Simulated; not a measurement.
# HgS4Cd, a composed functional: a self-consistent calculation at fixed positions

Program: an electronic-structure code (development build), plane waves with its own PAW datasets. The cell is strained, with displaced atoms. It was generated, and needn't be a real material.

## Input

Lengths are in Å, energies in eV and positions fractional. Keys for the starting density, mixing and convergence are left out.

```yaml
crystal:
  lattice:
    - [-0.033233, -0.124715, 4.190055]
    - [5.699047, -5.851871, 2.216299]
    - [5.532274, 5.651865, -2.304408]
  atoms:
    - { symbol: Hg, position: [0.004358, 0.990385, 0.988561] }
    - { symbol: S, position: [0.428608, 0.01325, 0.284603] }
    - { symbol: S, position: [0.573065, 0.286259, 0.98162] }
    - { symbol: S, position: [0.165182, 0.990492, 0.729417] }
    - { symbol: S, position: [0.850217, 0.72619, 0.009531] }
    - { symbol: Cd, position: [0.753333, 0.507709, 0.507577] }
kpoints:
  mp_grid: { grid: [5, 3, 3], shift: [0.0, 0.5, 0.5] }
magnetization:
  spin_polarized: false
scf:
  occupations: { method: fermi_dirac, width: 0.0412 }
  lower_state_search: "off"
hamiltonian:
  pseudopotentials: { kind: paw }
  xc: { exchange: r2scan, correlation: pbesol }
basis:
  ecutwfc: 500
```

## Result

- Free energy: -25743.1154 eV per cell, -4290.5192 eV per atom (its zero depends on the PAW datasets)
- Energy extrapolated to zero smearing: -25743.0566 eV per cell
- Valence electrons: 64
- k-points at the start of the run: 23
- Spin: not polarised

Electrons near each atom are the smooth valence density's integral over a sphere (radii in Å: Hg 1.40, S 1.32, Cd 1.40). The spheres may overlap, only waves up to 11 Å⁻¹ are summed, and the values aren't ionic charges.

| Atom | Electrons |
|---|---|
| Hg 1 | 18.54 |
| S 2 | 4.88 |
| S 3 | 4.85 |
| S 4 | 4.94 |
| S 5 | 4.90 |
| Cd 6 | 18.42 |

Long-wave Fourier components of the smooth valence density, as its integral over the cell times exp(-iG·r), in electrons:

| h k l | d, Å | Re | Im |
|---|---|---|---|
| 0 1 0 | 8.132 | 8.63 | 1.95 |
| 0 0 1 | 7.844 | 8.69 | 2.56 |
| 0 1 -1 | 5.679 | 31.0 | -0.05 |
| 0 1 1 | 5.612 | 30.9 | 0.67 |
| 0 2 0 | 4.066 | 31.0 | 0.70 |
| 1 1 -1 | 4.004 | 13.3 | 14.4 |
| 1 0 -1 | 3.943 | 13.0 | -16.2 |
| 0 0 2 | 3.922 | 30.3 | 1.68 |
| 1 1 0 | 3.899 | 11.4 | -14.8 |
| 1 0 0 | 3.853 | 12.5 | 14.8 |
| 0 2 -1 | 3.627 | -6.92 | 2.02 |
| 0 2 1 | 3.592 | -9.23 | 5.32 |
| 0 1 -2 | 3.549 | -9.31 | -2.07 |
| 0 1 2 | 3.516 | -6.88 | 5.55 |

This state isn't known to be the ground state.
